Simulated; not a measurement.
# As2Pd2Sr, PBE with spin-orbit coupling: a self-consistent calculation at fixed positions

Program: an electronic-structure code (development build), plane waves with its own PAW datasets. The cell is a known structure type with other elements put in, then strained and with its atoms displaced. It was generated, and needn't be a real material.

## Input

Lengths are in Å, energies in eV and positions fractional. Keys for the starting density, mixing and convergence are left out.

```yaml
crystal:
  lattice:
    - [0.00865, 4.445549, -0.003124]
    - [4.446474, 0.00865, -0.005658]
    - [2.234045, 2.230679, -5.098278]
  atoms:
    - { symbol: As, position: [0.378013, 0.364766, 0.240223] }
    - { symbol: As, position: [0.606726, 0.580152, 0.795478] }
    - { symbol: Pd, position: [0.731575, 0.24091, 0.521095] }
    - { symbol: Pd, position: [0.242199, 0.755063, 0.505245] }
    - { symbol: Sr, position: [0.98375, 0.02527, 0.996078] }
kpoints:
  mp_grid: { grid: [5, 5, 4], shift: [0.5, 0.5, 0.5] }
magnetization:
  noncollinear: true
  spin_orbit: true
scf:
  occupations: { method: gaussian, width: 0.2582 }
hamiltonian:
  pseudopotentials: { kind: paw_fr }
  xc: pbe
basis:
  ecutwfc: 420
```

## Result

- Free energy: -27210.5937 eV per cell, -5442.1187 eV per atom (its zero depends on the PAW datasets)
- Energy extrapolated to zero smearing: -27210.5531 eV per cell
- Valence electrons: 76
- k-points at the start of the run: 50
- Spin: spinor wavefunctions, with every site's spin moment under 0.01 μB

Electrons near each atom are the smooth valence density's integral over a sphere (radii in Å: As 1.40, Pd 1.40, Sr 1.40). The spheres may overlap, only waves up to 11 Å⁻¹ are summed, and the values aren't ionic charges.

| Atom | Electrons |
|---|---|
| As 1 | 14.30 |
| As 2 | 14.29 |
| Pd 3 | 17.29 |
| Pd 4 | 17.29 |
| Sr 5 | 8.07 |

Long-wave Fourier components of the smooth valence density, as its integral over the cell times exp(-iG·r), in electrons:

| h k l | d, Å | Re | Im |
|---|---|---|---|
| 0 0 1 | 5.094 | -18.9 | 2.23 |
| 0 1 1 | 4.079 | -11.4 | -1.94 |
| 1 0 1 | 4.077 | -12.7 | 1.97 |
| 1 0 0 | 4.072 | -12.5 | -0.29 |
| 0 1 0 | 4.071 | -10.8 | -4.15 |
| 1 1 1 | 3.150 | 1.21 | 1.80 |
| 1 -1 0 | 3.138 | 1.03 | -3.02 |
| 0 1 2 | 2.702 | 12.5 | -0.77 |
| 1 0 2 | 2.700 | 14.2 | -1.09 |
| 1 0 -1 | 2.697 | 15.2 | 2.14 |
| 0 1 -1 | 2.696 | 10.5 | 1.58 |
| 1 1 2 | 2.682 | 28.3 | -1.54 |
| 1 1 0 | 2.676 | 28.1 | 2.48 |
| 1 -1 -1 | 2.672 | 27.1 | 4.11 |

This state isn't known to be the ground state.
